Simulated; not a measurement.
# ScNiTi, PBE: a self-consistent calculation at fixed positions

Program: an electronic-structure code (development build), plane waves with its own PAW datasets. The cell is a known structure type with other elements put in, then strained and with its atoms displaced. It was generated, and needn't be a real material.

## Input

Lengths are in Å, energies in eV and positions fractional. Keys for the starting density, mixing and convergence are left out.

```yaml
crystal:
  lattice:
    - [-0.031613, 2.791837, 2.855819]
    - [2.770451, 0.025408, 2.798799]
    - [2.838296, 2.802662, -0.042438]
  atoms:
    - { symbol: Sc, position: [0.993425, 0.014037, 0.99633] }
    - { symbol: Ni, position: [0.252077, 0.261984, 0.225377] }
    - { symbol: Ti, position: [0.505595, 0.508316, 0.489411] }
kpoints:
  mp_grid: { grid: [6, 6, 6], shift: [0.0, 0.0, 0.0] }
magnetization:
  spin_polarized: false
scf:
  occupations: { method: fermi_dirac }
  lower_state_search: "off"
hamiltonian:
  pseudopotentials: { kind: paw }
  xc: pbe
basis:
  ecutwfc: 420
```

## Result

- Free energy: -10474.4118 eV per cell, -3491.4706 eV per atom (its zero depends on the PAW datasets)
- Energy extrapolated to zero smearing: -10474.3491 eV per cell
- Valence electrons: 41
- k-points at the start of the run: 112
- Spin: not polarised

Electrons near each atom are the smooth valence density's integral over a sphere (radii in Å: Sc 1.40, Ni 1.38, Ti 1.40). The spheres may overlap, only waves up to 11 Å⁻¹ are summed, and the values aren't ionic charges.

| Atom | Electrons |
|---|---|
| Sc 1 | 10.12 |
| Ni 2 | 18.32 |
| Ti 3 | 11.24 |

Long-wave Fourier components of the smooth valence density, as its integral over the cell times exp(-iG·r), in electrons:

| h k l | d, Å | Re | Im |
|---|---|---|---|
| 0 0 1 | 3.299 | 1.26 | -14.4 |
| 1 0 0 | 3.282 | -1.15 | -13.6 |
| 1 1 1 | 3.235 | -1.91 | 14.1 |
| 0 1 0 | 3.196 | -2.03 | -14.2 |
| 1 1 0 | 2.847 | -0.19 | 0.28 |
| 0 1 1 | 2.819 | -0.23 | -1.34 |
| 1 0 1 | 2.784 | -0.21 | -1.26 |
| 1 0 -1 | 2.039 | 19.6 | -2.19 |
| 2 1 1 | 1.996 | 19.3 | 0.35 |
| 1 1 2 | 1.994 | 19.0 | 2.49 |
| 0 1 -1 | 1.985 | 18.9 | -3.38 |
| 1 2 1 | 1.969 | 19.0 | -0.89 |
| 1 -1 0 | 1.968 | 18.9 | 1.24 |
| 2 1 0 | 1.729 | 0.26 | 9.41 |

This state isn't known to be the ground state.
